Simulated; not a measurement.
# Pd2La2Sn4, LDA: a self-consistent calculation at fixed positions

Program: an electronic-structure code (development build), plane waves with its own PAW datasets. The cell is a known structure type with other elements put in, at an estimated volume. It was generated, and needn't be a real material.

## Input

Lengths are in Å, energies in eV and positions fractional. Keys for the starting density, mixing and convergence are left out.

```yaml
crystal:
  lattice:
    - [4.68573222, 0.0, 0.0]
    - [2.34286661, -5.42689846, 0.0]
    - [0.0, 0.0, -7.54097952]
  atoms:
    - { symbol: Pd, position: [0.70764, 0.58472, 0.75] }
    - { symbol: Pd, position: [0.29236, 0.41528, 0.25] }
    - { symbol: La, position: [0.42454, 0.15092, 0.75] }
    - { symbol: La, position: [0.57546, 0.84908, 0.25] }
    - { symbol: Sn, position: [0.13949, 0.72102, 0.94872] }
    - { symbol: Sn, position: [0.86051, 0.27898, 0.44872] }
    - { symbol: Sn, position: [0.86051, 0.27898, 0.05128] }
    - { symbol: Sn, position: [0.13949, 0.72102, 0.55128] }
kpoints:
  mp_grid: { grid: [4, 4, 3], shift: [0.0, 0.5, 0.0] }
magnetization:
  spin_polarized: false
scf:
  occupations: { method: gaussian, width: 0.2215 }
  lower_state_search: "off"
hamiltonian:
  pseudopotentials: { kind: paw }
  xc: lda
basis:
  ecutwfc: 420
```

## Result

- Free energy: -49365.6176 eV per cell, -6170.7022 eV per atom (its zero depends on the PAW datasets)
- Energy extrapolated to zero smearing: -49365.5579 eV per cell
- Valence electrons: 114
- k-points at the start of the run: 12
- Spin: not polarised

Electrons near each atom are the smooth valence density's integral over a sphere (radii in Å: Pd 1.40, La 1.40, Sn 1.40). The spheres may overlap, only waves up to 11 Å⁻¹ are summed, and the values aren't ionic charges.

| Atom | Electrons |
|---|---|
| Pd 1 | 17.33 |
| Pd 2 | 17.33 |
| La 3 | 8.22 |
| La 4 | 8.22 |
| Sn 5 | 12.34 |
| Sn 6 | 12.34 |
| Sn 7 | 12.34 |
| Sn 8 | 12.34 |

Long-wave Fourier components of the smooth valence density, as its integral over the cell times exp(-iG·r), in electrons:

| h k l | d, Å | Re | Im |
|---|---|---|---|
| 0 1 0 | 5.427 | -26.3 | 0.00 |
| 0 1 1 | 4.405 | -17.3 | 0.00 |
| 0 1 -1 | 4.405 | 17.3 | 0.00 |
| 1 1 0 | 4.302 | 7.78 | 0.00 |
| 1 0 0 | 4.302 | 7.78 | 0.00 |
| 0 0 2 | 3.771 | -7.19 | 0.00 |
| 1 1 1 | 3.737 | 11.8 | 0.00 |
| 1 1 -1 | 3.737 | -11.8 | 0.00 |
| 1 0 1 | 3.737 | -11.8 | 0.00 |
| 1 0 -1 | 3.737 | 11.8 | 0.00 |
| 0 1 2 | 3.096 | 10.9 | 0.00 |
| 0 1 -2 | 3.096 | 10.9 | 0.00 |
| 1 2 0 | 2.864 | -12.3 | 0.00 |
| 1 -1 0 | 2.864 | -12.3 | 0.00 |

This state isn't known to be the ground state.
